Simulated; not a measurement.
# FeF6CsRbNa, r2SCAN: a self-consistent calculation at fixed positions

Program: an electronic-structure code (development build), plane waves with its own PAW datasets. The cell is a crystal's, with a point defect. It was generated, and needn't be a real material.

## Input

Lengths are in Å, energies in eV and positions fractional. Keys for the starting density, mixing and convergence are left out.

```yaml
crystal:
  lattice:
    - [0.022384, 4.167312, 4.13935]
    - [4.248674, -0.061475, 4.223209]
    - [4.260514, 4.263011, -0.073315]
  atoms:
    - { symbol: Fe, position: [0.001407, 0.007224, 0.009872] }
    - { symbol: F, position: [0.765097, 0.242561, 0.227799] }
    - { symbol: F, position: [0.247682, 0.755977, 0.234598] }
    - { symbol: F, position: [0.230807, 0.771219, 0.779748] }
    - { symbol: F, position: [0.765019, 0.227315, 0.771656] }
    - { symbol: F, position: [0.218328, 0.244049, 0.766031] }
    - { symbol: F, position: [0.782992, 0.781158, 0.203377] }
    - { symbol: Cs, position: [0.266024, 0.24256, 0.247181] }
    - { symbol: Rb, position: [0.74425, 0.759235, 0.748616] }
    - { symbol: Na, position: [0.488311, 0.490906, 0.517583] }
kpoints:
  mp_grid: { grid: [4, 4, 4], shift: [0.5, 0.0, 0.5] }
magnetization:
  spin_polarized: false
scf:
  occupations: { method: fermi_dirac }
  lower_state_search: "off"
hamiltonian:
  pseudopotentials: { kind: paw }
  xc: r2scan
basis:
  ecutwfc: 500
```

## Result

- Free energy: -19806.4446 eV per cell, -1980.6445 eV per atom (its zero depends on the PAW datasets)
- Energy extrapolated to zero smearing: -19806.3127 eV per cell
- Valence electrons: 85
- k-points at the start of the run: 32
- Spin: not polarised

Electrons near each atom are the smooth valence density's integral over a sphere (radii in Å: Fe 1.40, F 0.96, Cs 1.40, Rb 1.40, Na 1.40). The spheres may overlap, only waves up to 11 Å⁻¹ are summed, and the values aren't ionic charges.

| Atom | Electrons |
|---|---|
| Fe 1 | 16.13 |
| F 2 | 6.73 |
| F 3 | 6.71 |
| F 4 | 6.72 |
| F 5 | 6.71 |
| F 6 | 6.73 |
| F 7 | 6.73 |
| Cs 8 | 6.73 |
| Rb 9 | 7.47 |
| Na 10 | 8.43 |

Long-wave Fourier components of the smooth valence density, as its integral over the cell times exp(-iG·r), in electrons:

| h k l | d, Å | Re | Im |
|---|---|---|---|
| 0 0 1 | 4.960 | 12.1 | 0.86 |
| 0 1 0 | 4.942 | 10.3 | -0.51 |
| 1 1 1 | 4.847 | 10.4 | -2.47 |
| 1 0 0 | 4.813 | 9.73 | -0.02 |
| 1 0 1 | 4.244 | 22.2 | 0.72 |
| 0 1 1 | 4.243 | 22.4 | -0.38 |
| 1 1 0 | 4.216 | 22.7 | 1.44 |
| 0 1 -1 | 3.048 | 15.0 | 1.97 |
| 1 1 2 | 3.013 | 14.5 | -0.36 |
| 1 2 1 | 2.995 | 14.5 | 0.72 |
| 1 -1 0 | 2.988 | 14.1 | 1.70 |
| 1 0 -1 | 2.987 | 15.1 | 1.99 |
| 2 1 1 | 2.937 | 14.2 | -1.08 |
| 1 0 2 | 2.589 | 5.53 | -1.21 |

This state isn't known to be the ground state.
